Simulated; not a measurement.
# CdBa2, r2SCAN: a self-consistent calculation at fixed positions

Program: an electronic-structure code (development build), plane waves with its own PAW datasets. The cell is strained, with displaced atoms. It was generated, and needn't be a real material.

## Input

Lengths are in Å, energies in eV and positions fractional. Keys for the starting density, mixing and convergence are left out.

```yaml
crystal:
  lattice:
    - [-0.045846, 4.392887, -0.003149]
    - [4.311494, -0.045846, -0.03933]
    - [2.202793, 2.179123, -7.741295]
  atoms:
    - { symbol: Cd, position: [0.098302, 0.023282, 0.028623] }
    - { symbol: Ba, position: [0.324803, 0.393888, 0.224771] }
    - { symbol: Ba, position: [0.569634, 0.551881, 0.794652] }
kpoints:
  mp_grid: { grid: [4, 4, 3], shift: [0.5, 0.0, 0.5] }
magnetization:
  spin_polarized: false
scf:
  occupations: { method: fermi_dirac, width: 0.0113 }
  lower_state_search: "off"
hamiltonian:
  pseudopotentials: { kind: paw }
  xc: r2scan
basis:
  ecutwfc: 500
```

## Result

- Free energy: -20196.4370 eV per cell, -6732.1457 eV per atom (its zero depends on the PAW datasets)
- Energy extrapolated to zero smearing: -20196.4359 eV per cell
- Valence electrons: 40
- k-points at the start of the run: 24
- Spin: not polarised

Electrons near each atom are the smooth valence density's integral over a sphere (radii in Å: Cd 1.40, Ba 1.40). The spheres may overlap, only waves up to 11 Å⁻¹ are summed, and the values aren't ionic charges.

| Atom | Electrons |
|---|---|
| Cd 1 | 18.90 |
| Ba 2 | 7.43 |
| Ba 3 | 7.40 |

Long-wave Fourier components of the smooth valence density, as its integral over the cell times exp(-iG·r), in electrons:

| h k l | d, Å | Re | Im |
|---|---|---|---|
| 0 0 1 | 7.719 | 22.1 | -3.60 |
| 1 0 1 | 4.226 | 2.56 | -14.0 |
| 1 0 0 | 4.223 | 5.78 | -11.9 |
| 0 1 1 | 4.171 | 8.22 | -5.94 |
| 0 1 0 | 4.132 | 6.70 | -3.91 |
| 0 0 2 | 3.860 | 5.82 | -4.39 |
| 1 0 2 | 3.344 | 10.8 | -11.4 |
| 1 0 -1 | 3.338 | 16.9 | -4.60 |
| 0 1 2 | 3.334 | 17.3 | -6.77 |
| 0 1 -1 | 3.275 | 16.3 | 0.93 |
| 1 -1 0 | 3.109 | 19.1 | -5.14 |
| 1 1 1 | 3.044 | 14.2 | -8.07 |
| 1 -1 -1 | 2.896 | 12.0 | -3.87 |
| 1 -1 1 | 2.872 | 13.1 | -7.59 |

This state isn't known to be the ground state.
